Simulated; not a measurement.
# ScRb2Cl5Br, a composed functional: a self-consistent calculation at fixed positions

Program: an electronic-structure code (development build), plane waves with its own PAW datasets. The cell is a crystal's, with a point defect. It was generated, and needn't be a real material.

## Input

Lengths are in Å, energies in eV and positions fractional. Keys for the starting density, mixing and convergence are left out.

```yaml
crystal:
  lattice:
    - [-0.038227, 5.24304, 5.266801]
    - [5.057382, 0.053974, 5.174601]
    - [5.006142, 5.0996, 0.105213]
  atoms:
    - { symbol: Sc, position: [0.980777, 0.977616, 0.042933] }
    - { symbol: Rb, position: [0.2234, 0.27345, 0.251191] }
    - { symbol: Rb, position: [0.737252, 0.768894, 0.740999] }
    - { symbol: Cl, position: [0.783501, 0.290902, 0.185817] }
    - { symbol: Cl, position: [0.192449, 0.789149, 0.244053] }
    - { symbol: Cl, position: [0.249184, 0.747737, 0.76832] }
    - { symbol: Cl, position: [0.726498, 0.263146, 0.752247] }
    - { symbol: Br, position: [0.286488, 0.216192, 0.758902] }
    - { symbol: Cl, position: [0.766025, 0.756967, 0.283649] }
kpoints:
  mp_grid: { grid: [2, 2, 2], shift: [0, 0, 0] }
magnetization:
  spin_polarized: false
scf:
  occupations: { method: gaussian, width: 0.1416 }
hamiltonian:
  pseudopotentials: { kind: paw }
  xc:
    exchange: pbe
    correlation: pbe
    exx: { coeff: 0.413, omega: 0.304 }
basis:
  ecutwfc: 420
```

## Result

The hybrid ran on the mesh above. Its free energy and density were then corrected to a 3×3×3 mesh, by adding the change that a PBE run showed between the two meshes.

- Free energy: -16882.8652 eV per cell, -1875.8739 eV per atom (its zero depends on the PAW datasets)
- Valence electrons: 71
- k-points at the start of the run: 8
- Spin: not polarised

Electrons near each atom are the smooth valence density's integral over a sphere (radii in Å: Sc 1.40, Rb 1.40, Cl 1.28, Br 1.40). The spheres may overlap, only waves up to 11 Å⁻¹ are summed, and the values aren't ionic charges.

| Atom | Electrons |
|---|---|
| Sc 1 | 9.87 |
| Rb 2 | 7.44 |
| Rb 3 | 7.46 |
| Cl 4 | 6.26 |
| Cl 5 | 6.39 |
| Cl 6 | 6.18 |
| Cl 7 | 6.14 |
| Br 8 | 5.97 |
| Cl 9 | 6.32 |

Long-wave Fourier components of the smooth valence density, as its integral over the cell times exp(-iG·r), in electrons:

| h k l | d, Å | Re | Im |
|---|---|---|---|
| 1 0 0 | 6.016 | 11.5 | 1.89 |
| 1 1 1 | 5.956 | 11.5 | -0.05 |
| 0 1 0 | 5.877 | 9.50 | 1.79 |
| 0 0 1 | 5.798 | 10.6 | -2.25 |
| 1 1 0 | 5.165 | 6.34 | 1.84 |
| 1 0 1 | 5.141 | 6.20 | -8.94 |
| 0 1 1 | 5.050 | 5.94 | -2.25 |
| 2 1 1 | 3.716 | 10.2 | 0.64 |
| 1 -1 0 | 3.635 | 8.09 | -3.18 |
| 1 2 1 | 3.617 | 9.53 | 2.17 |
| 1 0 -1 | 3.606 | 9.14 | 8.06 |
| 0 1 -1 | 3.576 | 7.78 | -1.03 |
| 1 1 2 | 3.571 | 7.26 | -5.96 |
| 2 0 1 | 3.144 | 4.06 | -0.47 |

This state isn't known to be the ground state.
